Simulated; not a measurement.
# TmRh2Si2, r2SCAN: a self-consistent calculation at fixed positions

Program: an electronic-structure code (development build), plane waves with its own PAW datasets. The cell is a known structure type with other elements put in, then strained and with its atoms displaced. It was generated, and needn't be a real material.

## Input

Lengths are in Å, energies in eV and positions fractional. Keys for the starting density, mixing and convergence are left out.

```yaml
crystal:
  lattice:
    - [-0.040306, 4.0035, -0.054719]
    - [4.013024, -0.040306, -0.027134]
    - [2.020181, 2.049803, -4.973742]
  atoms:
    - { symbol: Tm, position: [0.081873, 0.984782, 0.943189] }
    - { symbol: Rh, position: [0.75367, 0.191619, 0.512479] }
    - { symbol: Rh, position: [0.226226, 0.744272, 0.483129] }
    - { symbol: Si, position: [0.364716, 0.420462, 0.286122] }
    - { symbol: Si, position: [0.671219, 0.503789, 0.796601] }
kpoints:
  mp_grid: { grid: [5, 5, 4], shift: [0.5, 0.0, 0.0] }
magnetization:
  spin_polarized: false
scf:
  occupations: { method: fermi_dirac }
  lower_state_search: standard
hamiltonian:
  pseudopotentials: { kind: paw }
  xc: r2scan
basis:
  ecutwfc: 500
```

## Result

- Free energy: -27033.6108 eV per cell, -5406.7222 eV per atom (its zero depends on the PAW datasets)
- Energy extrapolated to zero smearing: -27033.4528 eV per cell
- Valence electrons: 65
- k-points at the start of the run: 51
- Spin: not polarised

Electrons near each atom are the smooth valence density's integral over a sphere (radii in Å: Tm 1.40, Rh 1.40, Si 1.40). The spheres may overlap, only waves up to 11 Å⁻¹ are summed, and the values aren't ionic charges.

| Atom | Electrons |
|---|---|
| Tm 1 | 20.97 |
| Rh 2 | 16.71 |
| Rh 3 | 16.93 |
| Si 4 | 4.66 |
| Si 5 | 3.93 |

Long-wave Fourier components of the smooth valence density, as its integral over the cell times exp(-iG·r), in electrons:

| h k l | d, Å | Re | Im |
|---|---|---|---|
| 0 0 1 | 4.931 | -9.87 | 6.38 |
| 1 0 1 | 3.744 | 10.2 | -2.03 |
| 0 1 1 | 3.735 | 13.1 | 7.33 |
| 0 1 0 | 3.698 | 18.2 | 1.71 |
| 1 0 0 | 3.673 | 15.4 | -8.28 |
| 1 -1 0 | 2.863 | -5.93 | -6.51 |
| 1 1 1 | 2.805 | -2.73 | -6.79 |
| 1 0 2 | 2.575 | 19.5 | 2.90 |
| 0 1 2 | 2.561 | 10.5 | 9.91 |
| 0 1 -1 | 2.526 | 9.35 | -4.43 |
| 1 0 -1 | 2.506 | 10.0 | -10.6 |
| 1 -1 1 | 2.486 | 30.7 | -6.00 |
| 1 1 2 | 2.469 | 29.9 | 9.24 |
| 0 0 2 | 2.466 | 26.9 | 10.1 |

This state isn't known to be the ground state.
